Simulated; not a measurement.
# K4CdPd2, PBEsol: a self-consistent calculation at fixed positions

Program: an electronic-structure code (development build), plane waves with its own PAW datasets. The cell is a known structure type with other elements put in, at an estimated volume. It was generated, and needn't be a real material.

## Input

Lengths are in Å, energies in eV and positions fractional. Keys for the starting density, mixing and convergence are left out.

```yaml
crystal:
  lattice:
    - [5.719209, 0.0, 0.0]
    - [-2.859605, 4.952981, 0.0]
    - [-2.859605, 1.650994, 9.11732]
  atoms:
    - { symbol: K, position: [0.20859, 0.79141, 0.62577] }
    - { symbol: K, position: [0.79141, 0.20859, 0.37423] }
    - { symbol: K, position: [0.39171, 0.60829, 0.17513] }
    - { symbol: K, position: [0.60829, 0.39171, 0.82487] }
    - { symbol: Cd, position: [0.0, 0.0, 0.0] }
    - { symbol: Pd, position: [0.0892, 0.9108, 0.2676], spin: 1, spin_axis: [0.41783, 0.81072, -0.41007] }
    - { symbol: Pd, position: [0.9108, 0.0892, 0.7324], spin: 1, spin_axis: [0.2818, -0.9553, -0.08936] }
kpoints:
  mp_grid: { grid: [4, 4, 2], shift: [0.0, 0.0, 0.0] }
magnetization:
  noncollinear: true
  spin_orbit: false
scf:
  occupations: { method: fermi_dirac, width: 0.0112 }
hamiltonian:
  pseudopotentials: { kind: paw }
  xc: pbesol
basis:
  ecutwfc: 420
```

## Result

- Free energy: -28060.4182 eV per cell, -4008.6312 eV per atom (its zero depends on the PAW datasets)
- Energy extrapolated to zero smearing: -28060.4170 eV per cell
- Valence electrons: 92
- k-points at the start of the run: 14
- Spin: spinor wavefunctions
- Total spin moment of the cell: about (-0.2, 0.0, 0.1) μB

Electrons near each atom are the smooth valence density's integral over a sphere (radii in Å: K 1.40, Cd 1.40, Pd 1.40). The spheres may overlap, only waves up to 11 Å⁻¹ are summed, and the values aren't ionic charges. The spin moments are the program's own, under a smooth weight round each atom that overlaps its neighbours', so an atom can show some of a neighbour's spin and they needn't add up to the total.

| Atom | Electrons | Spin moment (x, y, z), μB |
|---|---|---|
| K 1 | 7.84 | -0.01, 0.00, 0.01 |
| K 2 | 7.84 | -0.01, 0.00, 0.01 |
| K 3 | 7.84 | 0.00, 0.00, 0.00 |
| K 4 | 7.84 | 0.00, 0.00, 0.00 |
| Cd 5 | 18.92 | 0.00, 0.00, 0.00 |
| Pd 6 | 17.24 | -0.01, 0.00, 0.01 |
| Pd 7 | 17.24 | -0.01, 0.00, 0.01 |

Long-wave Fourier components of the smooth valence density, as its integral over the cell times exp(-iG·r), in electrons:

| h k l | d, Å | Re | Im |
|---|---|---|---|
| 0 0 1 | 9.117 | 11.1 | 0.00 |
| 1 0 0 | 4.874 | 35.7 | 0.00 |
| 1 -1 -1 | 4.874 | 35.7 | 0.00 |
| 0 1 0 | 4.874 | 35.7 | 0.00 |
| 1 0 -1 | 4.657 | 20.9 | 0.00 |
| 1 -1 0 | 4.657 | 20.9 | 0.00 |
| 0 1 1 | 4.657 | 20.9 | 0.00 |
| 0 0 2 | 4.559 | -20.6 | 0.00 |
| 0 1 -1 | 4.011 | -6.79 | 0.00 |
| 1 0 1 | 4.011 | -6.79 | 0.00 |
| 1 -1 -2 | 4.011 | -6.80 | 0.00 |
| 0 1 2 | 3.672 | 12.5 | 0.00 |
| 1 0 -2 | 3.672 | 12.5 | 0.00 |
| 1 -1 1 | 3.672 | 12.5 | 0.00 |

This state isn't known to be the ground state.
